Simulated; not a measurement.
# SbMn2Ca3O6, revPBE: a self-consistent calculation at fixed positions

Program: an electronic-structure code (development build), plane waves with its own PAW datasets. The cell is a known structure type with other elements put in, at an estimated volume. It was generated, and needn't be a real material.

## Input

Lengths are in Å, energies in eV and positions fractional. Keys for the starting density, mixing and convergence are left out.

```yaml
crystal:
  lattice:
    - [2.815685, 4.864265, 0.0]
    - [2.815685, -4.864265, 0.0]
    - [1.905793, 0.0, -5.539419]
  atoms:
    - { symbol: Sb, position: [0.0, 0.0, 0.0] }
    - { symbol: Mn, position: [0.6664, 0.3336, 0.0] }
    - { symbol: Mn, position: [0.3336, 0.6664, 0.0] }
    - { symbol: Ca, position: [0.5, 0.5, 0.5] }
    - { symbol: Ca, position: [0.8328, 0.1672, 0.5] }
    - { symbol: Ca, position: [0.1672, 0.8328, 0.5] }
    - { symbol: O, position: [0.6316, 0.943, 0.2094] }
    - { symbol: O, position: [0.057, 0.3684, 0.7906] }
    - { symbol: O, position: [0.3684, 0.057, 0.7906] }
    - { symbol: O, position: [0.943, 0.6316, 0.2094] }
    - { symbol: O, position: [0.7579, 0.7579, 0.8039] }
    - { symbol: O, position: [0.2421, 0.2421, 0.1961] }
kpoints:
  mp_grid: { grid: [4, 4, 3], shift: [0.0, 0.0, 0.5] }
magnetization:
  spin_polarized: false
scf:
  occupations: { method: cold, width: 0.0303 }
  lower_state_search: "off"
hamiltonian:
  pseudopotentials: { kind: paw }
  xc: revpbe
basis:
  ecutwfc: 420
```

## Result

- Free energy: -23167.2321 eV per cell, -1930.6027 eV per atom (its zero depends on the PAW datasets)
- Energy extrapolated to zero smearing: -23167.2331 eV per cell
- Valence electrons: 111
- k-points at the start of the run: 17
- Spin: not polarised

Electrons near each atom are the smooth valence density's integral over a sphere (radii in Å: Sb 1.40, Mn 1.40, Ca 1.40, O 0.95). The spheres may overlap, only waves up to 11 Å⁻¹ are summed, and the values aren't ionic charges.

| Atom | Electrons |
|---|---|
| Sb 1 | 13.69 |
| Mn 2 | 14.30 |
| Mn 3 | 14.30 |
| Ca 4 | 8.62 |
| Ca 5 | 8.65 |
| Ca 6 | 8.65 |
| O 7 | 5.68 |
| O 8 | 5.68 |
| O 9 | 5.68 |
| O 10 | 5.68 |
| O 11 | 5.69 |
| O 12 | 5.69 |

Long-wave Fourier components of the smooth valence density, as its integral over the cell times exp(-iG·r), in electrons:

| h k l | d, Å | Re | Im |
|---|---|---|---|
| 0 0 1 | 5.539 | 24.0 | 0.00 |
| 1 -1 0 | 4.864 | 1.52 | 0.00 |
| 0 1 0 | 4.671 | 2.05 | 0.00 |
| 1 0 0 | 4.671 | 2.05 | 0.00 |
| 1 0 1 | 4.212 | 0.67 | 0.00 |
| 0 1 1 | 4.212 | 0.67 | 0.00 |
| 1 -1 1 | 3.655 | 0.09 | 0.00 |
| 1 -1 -1 | 3.655 | 0.09 | 0.00 |
| 0 1 -1 | 3.155 | -1.88 | 0.00 |
| 1 0 -1 | 3.155 | -1.88 | 0.00 |
| 1 1 1 | 2.779 | 12.4 | 0.00 |
| 0 0 2 | 2.770 | 22.2 | 0.00 |
| 1 -2 0 | 2.770 | 8.88 | 0.00 |
| 2 -1 0 | 2.770 | 8.88 | 0.00 |

This state isn't known to be the ground state.
